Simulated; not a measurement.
# SnYPd, r2SCAN: a self-consistent calculation at fixed positions

Program: an electronic-structure code (development build), plane waves with its own PAW datasets. The cell is a known structure type with other elements put in, at an estimated volume. It was generated, and needn't be a real material.

## Input

Lengths are in Å, energies in eV and positions fractional. Keys for the starting density, mixing and convergence are left out.

```yaml
crystal:
  lattice:
    - [0.0, 3.28712773, 3.28712773]
    - [3.28712773, 0.0, 3.28712773]
    - [3.28712773, 3.28712773, 0.0]
  atoms:
    - { symbol: Sn, position: [0.5, 0.5, 0.5] }
    - { symbol: "Y", position: [0.0, 0.0, 0.0] }
    - { symbol: Pd, position: [0.25, 0.25, 0.25] }
kpoints:
  mp_grid: { grid: [5, 5, 5], shift: [0.0, 0.0, 0.0] }
magnetization:
  spin_polarized: false
scf:
  occupations: { method: fermi_dirac }
  lower_state_search: "off"
hamiltonian:
  pseudopotentials: { kind: paw }
  xc: r2scan
basis:
  ecutwfc: 500
```

## Result

- Free energy: -16886.9630 eV per cell, -5628.9877 eV per atom (its zero depends on the PAW datasets)
- Energy extrapolated to zero smearing: -16886.9230 eV per cell
- Valence electrons: 43
- k-points at the start of the run: 10
- Spin: not polarised

Electrons near each atom are the smooth valence density's integral over a sphere (radii in Å: Sn 1.40, Y 1.40, Pd 1.40). The spheres may overlap, only waves up to 11 Å⁻¹ are summed, and the values aren't ionic charges.

| Atom | Electrons |
|---|---|
| Sn 1 | 12.36 |
| Y 2 | 8.87 |
| Pd 3 | 17.48 |

Long-wave Fourier components of the smooth valence density, as the integral over the cell of the density times exp(-iG·r), in electrons:

| h k l | d, Å | Re | Im |
|---|---|---|---|
| 0 0 1 | 3.796 | -3.18 | -13.7 |
| 0 1 0 | 3.796 | -3.18 | -13.7 |
| 1 0 0 | 3.796 | -3.18 | -13.7 |
| 1 1 1 | 3.796 | -3.18 | 13.7 |
| 0 1 1 | 3.287 | 2.04 | 0.00 |
| 1 0 1 | 3.287 | 2.04 | 0.00 |
| 1 1 0 | 3.287 | 2.04 | 0.00 |
| 1 2 1 | 2.324 | 19.0 | 0.00 |
| 2 1 1 | 2.324 | 19.0 | 0.00 |
| 0 1 -1 | 2.324 | 19.0 | 0.00 |
| 1 0 -1 | 2.324 | 19.0 | 0.00 |
| 1 1 2 | 2.324 | 19.0 | 0.00 |
| 1 -1 0 | 2.324 | 19.0 | 0.00 |
| 0 1 2 | 1.982 | -2.32 | 7.20 |

This state isn't known to be the ground state.
